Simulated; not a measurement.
# Zr4O12Ba4, PBE +U: a self-consistent calculation at fixed positions

Program: an electronic-structure code (development build), plane waves with its own PAW datasets. The cell is a crystal's, with a point defect. It was generated, and needn't be a real material.

## Input

Lengths are in Å, energies in eV and positions fractional. Keys for the starting density, mixing and convergence are left out.

```yaml
crystal:
  lattice:
    - [4.22878986, 4.22878986, 0.0]
    - [-4.22878986, 4.22878986, 0.0]
    - [0.0, 0.0, 8.45757972]
  atoms:
    - { symbol: Zr, position: [0.0, 0.0, 0.0] }
    - { symbol: Zr, position: [0.0, 0.0, 0.5] }
    - { symbol: Zr, position: [0.5, 0.5, 0.00903249] }
    - { symbol: Zr, position: [0.5, 0.5, 0.49096751] }
    - { symbol: O, position: [0.25, 0.75, 0.0] }
    - { symbol: O, position: [0.25, 0.75, 0.5] }
    - { symbol: O, position: [0.75, 0.25, 0.0] }
    - { symbol: O, position: [0.75, 0.25, 0.5] }
    - { symbol: O, position: [0.25, 0.25, 0.0] }
    - { symbol: O, position: [0.25, 0.25, 0.5] }
    - { symbol: O, position: [0.75, 0.75, 0.0] }
    - { symbol: O, position: [0.75, 0.75, 0.5] }
    - { symbol: O, position: [0.0, 0.0, 0.25] }
    - { symbol: O, position: [0.0, 0.0, 0.75] }
    - { symbol: O, position: [0.5, 0.5, 0.25] }
    - { symbol: O, position: [0.5, 0.5, 0.75], spin: 1.0 }
    - { symbol: Ba, position: [0.5, 0.0, 0.25] }
    - { symbol: Ba, position: [0.5, 0.0, 0.75] }
    - { symbol: Ba, position: [0.0, 0.5, 0.25] }
    - { symbol: Ba, position: [0.0, 0.5, 0.75] }
kpoints:
  mp_grid: { grid: [3, 3, 2], shift: [0.0, 0.0, 0.0] }
magnetization:
  spin_polarized: true
scf:
  occupations: { method: fermi_dirac, width: 0.0995 }
hamiltonian:
  pseudopotentials: { kind: paw }
  xc: pbe
  hubbard:
    projectors: all-electron-ortho-atomic
    sites: [{ species: O, l: p, u_eff: 8.31 }]
basis:
  ecutwfc: 420
total_charge: 1
```

## Result

- Free energy: -47353.4094 eV per cell, -2367.6705 eV per atom (its zero depends on the PAW datasets)
- Energy extrapolated to zero smearing: -47353.4094 eV per cell
- Valence electrons: 159
- k-points at the start of the run: 10 (the crystal's symmetry wasn't imposed)
- Spin: collinear
- Total spin moment of the cell: about 1.0 μB

Electrons near each atom are the smooth valence density's integral over a sphere (radii in Å: Zr 1.40, O 0.95, Ba 1.40). The spheres may overlap, only waves up to 11 Å⁻¹ are summed, and the values aren't ionic charges. The spin moments are the program's own, from other spheres that don't overlap.

| Atom | Electrons | Spin moment, μB |
|---|---|---|
| Zr 1 | 10.10 | 0.00 |
| Zr 2 | 10.10 | 0.00 |
| Zr 3 | 10.14 | -0.01 |
| Zr 4 | 10.14 | -0.01 |
| O 5 | 5.82 | 0.00 |
| O 6 | 5.82 | 0.00 |
| O 7 | 5.82 | 0.00 |
| O 8 | 5.82 | 0.00 |
| O 9 | 5.81 | 0.02 |
| O 10 | 5.81 | 0.02 |
| O 11 | 5.81 | 0.02 |
| O 12 | 5.81 | 0.02 |
| O 13 | 5.81 | 0.00 |
| O 14 | 5.82 | 0.00 |
| O 15 | 5.86 | 0.00 |
| O 16 | 5.54 | 0.82 |
| Ba 17 | 7.32 | 0.00 |
| Ba 18 | 7.32 | 0.00 |
| Ba 19 | 7.32 | 0.00 |
| Ba 20 | 7.32 | 0.00 |

Long-wave Fourier components of the smooth valence density, as its integral over the cell times exp(-iG·r), in electrons:

| h k l | d, Å | Re | Im |
|---|---|---|---|
| 0 0 1 | 8.458 | 0.00 | -1.41 |
| 0 1 0 | 5.980 | 0.34 | 0.00 |
| 1 0 0 | 5.980 | 0.34 | 0.00 |
| 0 1 1 | 4.883 | 0.00 | 1.26 |
| 0 1 -1 | 4.883 | 0.00 | -1.26 |
| 1 0 1 | 4.883 | 0.00 | 1.26 |
| 1 0 -1 | 4.883 | 0.00 | -1.26 |
| 0 0 2 | 4.229 | 31.1 | 0.00 |
| 1 1 0 | 4.229 | 30.5 | 0.00 |
| 1 -1 0 | 4.229 | 30.3 | 0.00 |
| 1 1 1 | 3.782 | 0.00 | -0.99 |
| 1 1 -1 | 3.782 | 0.00 | 0.99 |
| 1 -1 1 | 3.782 | 0.00 | -1.13 |
| 1 -1 -1 | 3.782 | 0.00 | 1.13 |

This state isn't known to be the ground state.
